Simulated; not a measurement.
# Nb, PBE: a self-consistent calculation at fixed positions

Program: an electronic-structure code (development build), plane waves with its own PAW datasets. The system is an isolated atom, molecule or cluster in a periodic box.

## Input

Lengths are in Å, energies in eV and positions fractional. Keys for the starting density, mixing and convergence are left out.

```yaml
crystal:
  lattice:
    - [9.192684, 0.0, 0.0]
    - [0.0, 9.099242, 0.0]
    - [0.0, 0.0, 9.119501]
  atoms:
    - { symbol: Nb, position: [0.5, 0.5, 0.5], spin: 5.0 }
kpoints:
  mp_grid: { grid: [1, 1, 1], shift: [0.0, 0.0, 0.0] }
magnetization:
  spin_polarized: true
scf:
  occupations: { method: fermi_dirac }
hamiltonian:
  pseudopotentials: { kind: paw }
  xc: pbe
basis:
  ecutwfc: 420
```

## Result

- Free energy: -4545.4804 eV per cell, -4545.4804 eV per atom (its zero depends on the PAW datasets)
- Energy extrapolated to zero smearing: -4545.3554 eV per cell
- Valence electrons: 13
- k-points at the start of the run: 1
- Spin: collinear
- Total spin moment of the cell: about 5.0 μB

Electrons near each atom are the smooth valence density's integral over a sphere (radii in Å: Nb 1.40). The spheres may overlap, only waves up to 11 Å⁻¹ are summed, and the values aren't ionic charges. The spin moments are the program's own, from other spheres that don't overlap.

| Atom | Electrons | Spin moment, μB |
|---|---|---|
| Nb 1 | 11.09 | 4.98 |

Long-wave Fourier components of the smooth valence density, as its integral over the cell times exp(-iG·r), in electrons:

| h k l | d, Å | Re | Im |
|---|---|---|---|
| 1 0 0 | 9.193 | -11.9 | 0.00 |
| 0 0 1 | 9.120 | -11.9 | 0.00 |
| 0 1 0 | 9.099 | -11.9 | 0.00 |
| 1 0 1 | 6.474 | 11.0 | 0.00 |
| 1 0 -1 | 6.474 | 11.0 | 0.00 |
| 1 1 0 | 6.467 | 11.0 | 0.00 |
| 1 -1 0 | 6.467 | 11.0 | 0.00 |
| 0 1 1 | 6.441 | 11.0 | 0.00 |
| 0 1 -1 | 6.441 | 11.0 | 0.00 |
| 1 1 1 | 5.275 | -10.2 | 0.00 |
| 1 1 -1 | 5.275 | -10.2 | 0.00 |
| 1 -1 1 | 5.275 | -10.2 | 0.00 |
| 1 -1 -1 | 5.275 | -10.2 | 0.00 |
| 2 0 0 | 4.596 | 9.56 | 0.00 |

This state isn't known to be the ground state.
